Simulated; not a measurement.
# F2Nd2O2, PBE +U: a self-consistent calculation at fixed positions

Program: an electronic-structure code (development build), plane waves with its own PAW datasets. The cell is a known structure type with other elements put in, at an estimated volume. It was generated, and needn't be a real material.

## Input

Lengths are in Å, energies in eV and positions fractional. Keys for the starting density, mixing and convergence are left out.

```yaml
crystal:
  lattice:
    - [3.683182, 0.0, 0.0]
    - [0.0, 3.683182, 0.0]
    - [0.0, 0.0, 6.177212]
  atoms:
    - { symbol: F, position: [0.25, 0.25, 0.6299] }
    - { symbol: F, position: [0.75, 0.75, 0.3701] }
    - { symbol: Nd, position: [0.25, 0.25, 0.17482], spin: 3.0 }
    - { symbol: Nd, position: [0.75, 0.75, 0.82518], spin: -3.0 }
    - { symbol: O, position: [0.25, 0.75, 0.0] }
    - { symbol: O, position: [0.75, 0.25, 0.0] }
kpoints:
  mp_grid: { grid: [5, 5, 3], shift: [0.5, 0.5, 0.0] }
magnetization:
  spin_polarized: true
scf:
  occupations: { method: fermi_dirac, width: 0.0134 }
hamiltonian:
  pseudopotentials: { kind: paw }
  xc: pbe
  hubbard:
    sites: [{ species: Nd, l: f, u_eff: 5.95 }]
    projectors: all-electron-ortho-atomic
basis:
  ecutwfc: 420
```

## Result

- Free energy: -17421.3966 eV per cell, -2903.5661 eV per atom (its zero depends on the PAW datasets)
- Energy extrapolated to zero smearing: -17421.3966 eV per cell
- Valence electrons: 54
- k-points at the start of the run: 38 (the crystal's symmetry wasn't imposed)
- Spin: collinear
- Total spin moment of the cell: about 0.0 μB

Electrons near each atom are the smooth valence density's integral over a sphere (radii in Å: F 0.96, Nd 1.40, O 0.95). The spheres may overlap, only waves up to 11 Å⁻¹ are summed, and the values aren't ionic charges. The spin moments are the program's own, from other spheres that don't overlap.

| Atom | Electrons | Spin moment, μB |
|---|---|---|
| F 1 | 6.67 | 0.00 |
| F 2 | 6.67 | 0.00 |
| Nd 3 | 11.90 | 2.81 |
| Nd 4 | 11.90 | -2.81 |
| O 5 | 5.95 | 0.00 |
| O 6 | 5.95 | 0.00 |

Long-wave Fourier components of the smooth valence density, as the integral over the cell of the density times exp(-iG·r), in electrons:

| h k l | d, Å | Re | Im |
|---|---|---|---|
| 0 0 1 | 6.177 | 12.5 | 0.00 |
| 0 1 1 | 3.163 | -4.19 | 0.00 |
| 0 1 -1 | 3.163 | 4.19 | 0.00 |
| 1 0 1 | 3.163 | -4.19 | 0.00 |
| 1 0 -1 | 3.163 | 4.19 | 0.00 |
| 0 0 2 | 3.089 | 0.72 | 0.00 |
| 1 1 0 | 2.604 | -12.7 | 0.00 |
| 1 -1 0 | 2.604 | 12.7 | 0.00 |
| 1 1 1 | 2.400 | 9.96 | 0.00 |
| 1 1 -1 | 2.400 | 9.96 | 0.00 |
| 1 -1 1 | 2.400 | -9.97 | 0.00 |
| 1 -1 -1 | 2.400 | -9.97 | 0.00 |
| 0 1 2 | 2.367 | -16.9 | 0.00 |
| 0 1 -2 | 2.367 | 16.9 | 0.00 |

This state isn't known to be the ground state. An open f shell has many self-consistent states, and a run often ends in a higher one.
